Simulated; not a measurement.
# Y2C2I2Zn, PBEsol with spin-orbit coupling: a self-consistent calculation at fixed positions

Program: an electronic-structure code (development build), plane waves with its own PAW datasets. The cell is a crystal's, with a point defect. It was generated, and needn't be a real material.

## Input

Lengths are in Å, energies in eV and positions fractional. Keys for the starting density, mixing and convergence are left out.

```yaml
crystal:
  lattice:
    - [-0.007018, 4.018616, 0.007671]
    - [3.703776, -2.015819, -0.009225]
    - [0.574004, -0.021614, -10.768093]
  atoms:
    - { symbol: "Y", position: [0.152085, 0.326963, 0.854126] }
    - { symbol: "Y", position: [0.862404, 0.716265, 0.139277] }
    - { symbol: C, position: [0.443077, 0.832459, 0.97304] }
    - { symbol: C, position: [0.582782, 0.144474, 0.043516] }
    - { symbol: I, position: [0.190047, 0.340706, 0.313413] }
    - { symbol: I, position: [0.85434, 0.665904, 0.662015] }
    - { symbol: Zn, position: [0.221897, 0.304081, 0.562365] }
kpoints:
  mp_grid: { grid: [5, 5, 2], shift: [0.0, 0.0, 0.5] }
magnetization:
  noncollinear: true
  spin_orbit: true
scf:
  occupations: { method: fermi_dirac }
hamiltonian:
  pseudopotentials: { kind: paw_fr }
  xc: pbesol
total_charge: -2
basis:
  ecutwfc: 420
```

## Result

- Free energy: -26216.3842 eV per cell, -3745.1977 eV per atom (its zero depends on the PAW datasets)
- Energy extrapolated to zero smearing: -26216.3215 eV per cell
- Valence electrons: 78
- k-points at the start of the run: 25
- Spin: spinor wavefunctions, with every site's spin moment under 0.01 μB

Electrons near each atom are the smooth valence density's integral over a sphere (radii in Å: Y 1.40, C 1.06, I 1.40, Zn 1.40). The spheres may overlap, only waves up to 11 Å⁻¹ are summed, and the values aren't ionic charges.

| Atom | Electrons |
|---|---|
| Y 1 | 9.09 |
| Y 2 | 9.11 |
| C 3 | 3.99 |
| C 4 | 3.98 |
| I 5 | 15.32 |
| I 6 | 15.37 |
| Zn 7 | 11.63 |

Long-wave Fourier components of the smooth valence density, as its integral over the cell times exp(-iG·r), in electrons:

| h k l | d, Å | Re | Im |
|---|---|---|---|
| 0 0 1 | 10.767 | -5.14 | 3.18 |
| 0 0 2 | 5.384 | -6.13 | -10.8 |
| 0 1 0 | 3.695 | -16.8 | -7.82 |
| 0 0 3 | 3.589 | 11.6 | 12.4 |
| 0 1 1 | 3.555 | 2.41 | 5.56 |
| 1 -1 0 | 3.535 | 20.9 | 4.61 |
| 1 0 0 | 3.525 | 15.4 | -10.6 |
| 0 1 -1 | 3.438 | 14.2 | 9.17 |
| 1 -1 -1 | 3.389 | -19.2 | -1.53 |
| 1 0 1 | 3.373 | -12.4 | 10.4 |
| 1 -1 1 | 3.330 | -5.40 | -1.10 |
| 1 0 -1 | 3.328 | -0.96 | 5.34 |
| 0 1 2 | 3.127 | 24.1 | -2.01 |
| 1 -1 -2 | 2.996 | 15.5 | 6.27 |

This state isn't known to be the ground state.
